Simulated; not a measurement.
# H8Na2Sn2, a composed functional: a self-consistent calculation at fixed positions

Program: an electronic-structure code (development build), plane waves with its own PAW datasets. The cell is a known structure type with other elements put in, then strained and with its atoms displaced. It was generated, and needn't be a real material.

## Input

Lengths are in Å, energies in eV and positions fractional. Keys for the starting density, mixing and convergence are left out.

```yaml
crystal:
  lattice:
    - [3.502886, 3.31466, -0.047599]
    - [3.438811, -3.244964, 0.124568]
    - [-0.077207, 0.187848, -7.225988]
  atoms:
    - { symbol: H, position: [0.180583, 0.20554, 0.75395] }
    - { symbol: H, position: [0.82051, 0.831884, 0.251871] }
    - { symbol: H, position: [0.201909, 0.154719, 0.244254] }
    - { symbol: H, position: [0.78741, 0.837008, 0.752427] }
    - { symbol: H, position: [0.683281, 0.315663, 0.574255] }
    - { symbol: H, position: [0.319989, 0.690424, 0.079113] }
    - { symbol: H, position: [0.286034, 0.700812, 0.429081] }
    - { symbol: H, position: [0.688512, 0.309933, 0.930387] }
    - { symbol: Na, position: [0.351957, 0.644374, 0.753061] }
    - { symbol: Na, position: [0.64551, 0.337335, 0.247257] }
    - { symbol: Sn, position: [0.82592, 0.159308, 0.745044] }
    - { symbol: Sn, position: [0.162237, 0.836843, 0.246882] }
kpoints:
  mp_grid: { grid: [4, 4, 3], shift: [0.0, 0.0, 0.0] }
magnetization:
  spin_polarized: false
scf:
  occupations: { method: tetrahedron }
  lower_state_search: "off"
hamiltonian:
  pseudopotentials: { kind: paw }
  xc: { exchange: { b88: 0.61, slater: 0.39 }, correlation: pbe }
basis:
  ecutwfc: 420
```

## Result

- Free energy: -14984.6871 eV per cell, -1248.7239 eV per atom (its zero depends on the PAW datasets)
- Valence electrons: 54
- k-points at the start of the run: 26
- Spin: not polarised

Electrons near each atom are the smooth valence density's integral over a sphere (radii in Å: H 0.66, Na 1.40, Sn 1.40). The spheres may overlap, only waves up to 11 Å⁻¹ are summed, and the values aren't ionic charges.

| Atom | Electrons |
|---|---|
| H 1 | 0.64 |
| H 2 | 0.68 |
| H 3 | 0.75 |
| H 4 | 0.73 |
| H 5 | 0.69 |
| H 6 | 0.74 |
| H 7 | 0.70 |
| H 8 | 0.71 |
| Na 9 | 8.28 |
| Na 10 | 8.26 |
| Sn 11 | 12.91 |
| Sn 12 | 13.05 |

Long-wave Fourier components of the smooth valence density, as its integral over the cell times exp(-iG·r), in electrons:

| h k l | d, Å | Re | Im |
|---|---|---|---|
| 0 0 1 | 7.217 | 0.19 | -0.02 |
| 1 0 0 | 4.814 | 1.37 | 0.30 |
| 0 1 0 | 4.716 | 3.13 | -0.42 |
| 1 0 1 | 4.048 | -7.43 | -1.07 |
| 0 1 -1 | 4.047 | -6.68 | 1.06 |
| 1 0 -1 | 3.963 | 6.78 | 0.26 |
| 0 1 1 | 3.855 | 6.01 | -0.40 |
| 0 0 2 | 3.609 | -34.1 | -0.97 |
| 1 1 0 | 3.470 | 33.1 | 1.89 |
| 1 -1 0 | 3.276 | -11.9 | 0.04 |
| 1 1 -1 | 3.155 | 0.24 | 0.08 |
| 1 1 1 | 3.100 | -0.09 | -0.36 |
| 1 -1 1 | 3.044 | -26.7 | 0.13 |
| 0 1 -2 | 2.942 | -2.34 | 0.73 |

This state isn't known to be the ground state.
